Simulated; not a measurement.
# O4C4H2Li2, a composed functional: a self-consistent calculation at fixed positions

Program: an electronic-structure code (development build), plane waves with its own PAW datasets. The cell is a slab in vacuum. It was generated, and needn't be a real material.

## Input

Lengths are in Å, energies in eV and positions fractional. Keys for the starting density, mixing and convergence are left out.

```yaml
crystal:
  lattice:
    - [7.735646, 0.0, 0.0]
    - [1.207227, -4.674192, 0.0]
    - [0.0, 0.0, 19.63175704]
  atoms:
    - { symbol: O, position: [0.727985, 0.885196, 0.51717791] }
    - { symbol: O, position: [0.289215, 0.276282, 0.55043576] }
    - { symbol: O, position: [0.642574, 0.298268, 0.46394864] }
    - { symbol: O, position: [0.354868, 0.739838, 0.43297194] }
    - { symbol: C, position: [0.758701, 0.120563, 0.49920976] }
    - { symbol: C, position: [0.255111, 0.041366, 0.56702806] }
    - { symbol: C, position: [0.936161, 0.181994, 0.51833242] }
    - { symbol: C, position: [0.076407, 0.981775, 0.54448725] }
    - { symbol: H, position: [0.95433, 0.382287, 0.51079069] }
    - { symbol: H, position: [0.060738, 0.777246, 0.55569634] }
    - { symbol: Li, position: [0.6228, 0.699199, 0.44107501] }
    - { symbol: Li, position: [0.375958, 0.351918, 0.45666488] }
kpoints:
  mp_grid: { grid: [3, 4, 1], shift: [0.5, 0.0, 0.0] }
magnetization:
  spin_polarized: false
scf:
  occupations: { method: fermi_dirac }
  lower_state_search: "off"
hamiltonian:
  pseudopotentials: { kind: paw }
  xc: { exchange: r2scan, correlation: pbe }
efield:
  axis: 3
  dipole_correction: true
basis:
  ecutwfc: 500
```

## Result

- Free energy: -3717.7145 eV per cell, -309.8095 eV per atom (its zero depends on the PAW datasets)
- Energy extrapolated to zero smearing: -3717.5700 eV per cell
- Valence electrons: 48
- k-points at the start of the run: 7
- Spin: not polarised

Electrons near each atom are the smooth valence density's integral over a sphere (radii in Å: O 0.95, C 1.06, H 0.66, Li 1.40). The spheres may overlap, only waves up to 11 Å⁻¹ are summed, and the values aren't ionic charges.

| Atom | Electrons |
|---|---|
| O 1 | 5.98 |
| O 2 | 5.84 |
| O 3 | 5.99 |
| O 4 | 5.42 |
| C 5 | 5.48 |
| C 6 | 4.38 |
| C 7 | 4.61 |
| C 8 | 4.53 |
| H 9 | 0.97 |
| H 10 | 0.93 |
| Li 11 | 3.04 |
| Li 12 | 3.12 |

Long-wave Fourier components of the smooth valence density, as its integral over the cell times exp(-iG·r), in electrons:

| h k l | d, Å | Re | Im |
|---|---|---|---|
| 0 0 1 | 19.632 | -45.6 | 0.41 |
| 0 0 2 | 9.816 | 38.9 | -0.82 |
| 1 0 0 | 7.490 | -4.89 | -0.37 |
| 1 0 1 | 6.998 | 6.47 | 3.91 |
| 1 0 -1 | 6.998 | 2.31 | -4.95 |
| 0 0 3 | 6.544 | -29.3 | 1.23 |
| 1 0 2 | 5.954 | -6.84 | -5.21 |
| 1 0 -2 | 5.954 | 0.83 | 11.1 |
| 1 0 3 | 4.928 | 6.06 | 4.43 |
| 1 0 -3 | 4.928 | -3.95 | -16.8 |
| 0 0 4 | 4.908 | 18.6 | -1.64 |
| 0 1 0 | 4.674 | 8.24 | -5.87 |
| 0 1 1 | 4.547 | -5.06 | 9.40 |
| 0 1 -1 | 4.547 | -10.8 | 2.53 |

This state isn't known to be the ground state.
